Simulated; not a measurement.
# Zn2CuCdO2, HSE06: a self-consistent calculation at fixed positions

Program: an electronic-structure code (development build), plane waves with its own PAW datasets. The cell is a known structure type with other elements put in, then strained and with its atoms displaced. It was generated, and needn't be a real material.

## Input

Lengths are in Å, energies in eV and positions fractional. Keys for the starting density, mixing and convergence are left out.

```yaml
crystal:
  lattice:
    - [1.790574, 3.132659, 0.066678]
    - [-1.751536, 3.11012, 0.094746]
    - [-1.830846, 1.249328, 7.967729]
  atoms:
    - { symbol: Zn, position: [0.757054, 0.51458, 0.248646], spin: 0.0 }
    - { symbol: Zn, position: [0.249123, 0.493661, 0.761383], spin: 0.0 }
    - { symbol: Cu, position: [0.493437, 0.028226, 0.497153], spin: 1.0 }
    - { symbol: Cd, position: [0.067493, 0.959586, 0.009178], spin: 0.0 }
    - { symbol: O, position: [0.431833, 0.139188, 0.307298], spin: 0.0 }
    - { symbol: O, position: [0.579463, 0.851024, 0.700982], spin: 0.0 }
kpoints:
  mp_grid: { grid: [4, 4, 1], shift: [0, 0, 0] }
magnetization:
  spin_polarized: true
scf:
  occupations: { method: cold, width: 0.1028 }
hamiltonian:
  pseudopotentials: { kind: paw }
  xc: hse06
basis:
  ecutwfc: 420
```

## Result

The hybrid ran on the mesh above. Its free energy and density were then corrected to a 6×6×3 mesh, by adding the change that a PBE run showed between the two meshes.

- Free energy: -22650.7583 eV per cell, -3775.1264 eV per atom (its zero depends on the PAW datasets)
- Valence electrons: 75
- k-points at the start of the run: 10
- Spin: collinear
- Total spin moment of the cell: about -0.2 μB

Electrons near each atom are the smooth valence density's integral over a sphere (radii in Å: Zn 1.40, Cu 1.40, Cd 1.40, O 0.95). The spheres may overlap, only waves up to 11 Å⁻¹ are summed, and the values aren't ionic charges. The spin moments are the program's own, from other spheres that don't overlap.

| Atom | Electrons | Spin moment, μB |
|---|---|---|
| Zn 1 | 11.25 | -0.01 |
| Zn 2 | 11.21 | -0.01 |
| Cu 3 | 21.08 | -0.01 |
| Cd 4 | 18.73 | -0.01 |
| O 5 | 6.00 | -0.04 |
| O 6 | 5.84 | -0.05 |

Long-wave Fourier components of the smooth valence density, as its integral over the cell times exp(-iG·r), in electrons:

| h k l | d, Å | Re | Im |
|---|---|---|---|
| 0 0 1 | 7.918 | -2.33 | -1.33 |
| 0 0 2 | 3.959 | 4.73 | 0.38 |
| 1 0 0 | 3.076 | -10.0 | -5.94 |
| 1 1 0 | 3.070 | -11.0 | -0.21 |
| 1 1 1 | 3.056 | 17.2 | -3.71 |
| 0 1 1 | 3.053 | -9.30 | 4.93 |
| 1 0 -1 | 2.988 | 16.7 | -4.74 |
| 0 1 0 | 2.936 | 15.9 | 1.39 |
| 0 1 2 | 2.768 | 42.4 | -1.65 |
| 1 0 1 | 2.760 | 40.1 | -5.78 |
| 1 1 -1 | 2.701 | 40.8 | -3.75 |
| 1 1 2 | 2.673 | 1.97 | -2.33 |
| 0 0 3 | 2.639 | 3.23 | -3.21 |
| 1 0 -2 | 2.580 | -0.31 | -3.74 |

This state isn't known to be the ground state.
